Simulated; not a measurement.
# Ba2Y2Ag2Se6, PBE: a self-consistent calculation at fixed positions

Program: an electronic-structure code (development build), plane waves with its own PAW datasets. The cell is a known structure type with other elements put in, at an estimated volume. It was generated, and needn't be a real material.

## Input

Lengths are in Å, energies in eV and positions fractional. Keys for the starting density, mixing and convergence are left out.

```yaml
crystal:
  lattice:
    - [4.342498, 0.0, 0.0]
    - [2.171249, -7.204359, 0.0]
    - [0.0, 0.0, -10.994698]
  atoms:
    - { symbol: Ba, position: [0.75483, 0.49034, 0.75] }
    - { symbol: Ba, position: [0.24517, 0.50966, 0.25] }
    - { symbol: "Y", position: [0.0, 0.0, 0.0] }
    - { symbol: "Y", position: [0.0, 0.0, 0.5] }
    - { symbol: Ag, position: [0.46833, 0.06334, 0.75] }
    - { symbol: Ag, position: [0.53167, 0.93666, 0.25] }
    - { symbol: Se, position: [0.36053, 0.27894, 0.94967] }
    - { symbol: Se, position: [0.63947, 0.72106, 0.44967] }
    - { symbol: Se, position: [0.63947, 0.72106, 0.05033] }
    - { symbol: Se, position: [0.36053, 0.27894, 0.55033] }
    - { symbol: Se, position: [0.07954, 0.84092, 0.75] }
    - { symbol: Se, position: [0.92046, 0.15908, 0.25] }
kpoints:
  mp_grid: { grid: [4, 3, 2], shift: [0.5, 0.5, 0.5] }
magnetization:
  spin_polarized: false
scf:
  occupations: { method: gaussian, width: 0.1393 }
  lower_state_search: "off"
hamiltonian:
  pseudopotentials: { kind: paw }
  xc: pbe
basis:
  ecutwfc: 420
```

## Result

- Free energy: -67610.6808 eV per cell, -5634.2234 eV per atom (its zero depends on the PAW datasets)
- Energy extrapolated to zero smearing: -67610.6808 eV per cell
- Valence electrons: 176
- k-points at the start of the run: 6
- Spin: not polarised

Electrons near each atom are the smooth valence density's integral over a sphere (radii in Å: Ba 1.40, Y 1.40, Ag 1.40, Se 1.40). The spheres may overlap, only waves up to 11 Å⁻¹ are summed, and the values aren't ionic charges.

| Atom | Electrons |
|---|---|
| Ba 1 | 7.30 |
| Ba 2 | 7.30 |
| Y 3 | 8.67 |
| Y 4 | 8.67 |
| Ag 5 | 18.07 |
| Ag 6 | 18.07 |
| Se 7 | 15.01 |
| Se 8 | 15.01 |
| Se 9 | 15.01 |
| Se 10 | 15.01 |
| Se 11 | 15.08 |
| Se 12 | 15.08 |

Long-wave Fourier components of the smooth valence density, as its integral over the cell times exp(-iG·r), in electrons:

| h k l | d, Å | Re | Im |
|---|---|---|---|
| 0 1 0 | 7.204 | 40.4 | 0.00 |
| 0 1 1 | 6.026 | 7.42 | 0.00 |
| 0 1 -1 | 6.026 | -7.42 | 0.00 |
| 0 0 2 | 5.497 | -12.8 | 0.00 |
| 0 1 2 | 4.370 | -24.7 | 0.00 |
| 0 1 -2 | 4.370 | -24.7 | 0.00 |
| 1 0 0 | 4.158 | -25.9 | 0.00 |
| 1 1 0 | 4.158 | -25.9 | 0.00 |
| 1 0 1 | 3.889 | 20.0 | 0.00 |
| 1 0 -1 | 3.889 | -20.0 | 0.00 |
| 1 1 1 | 3.889 | -20.0 | 0.00 |
| 1 1 -1 | 3.889 | 20.0 | 0.00 |
| 0 2 0 | 3.602 | -14.4 | 0.00 |
| 0 2 1 | 3.423 | -8.18 | 0.00 |

This state isn't known to be the ground state.
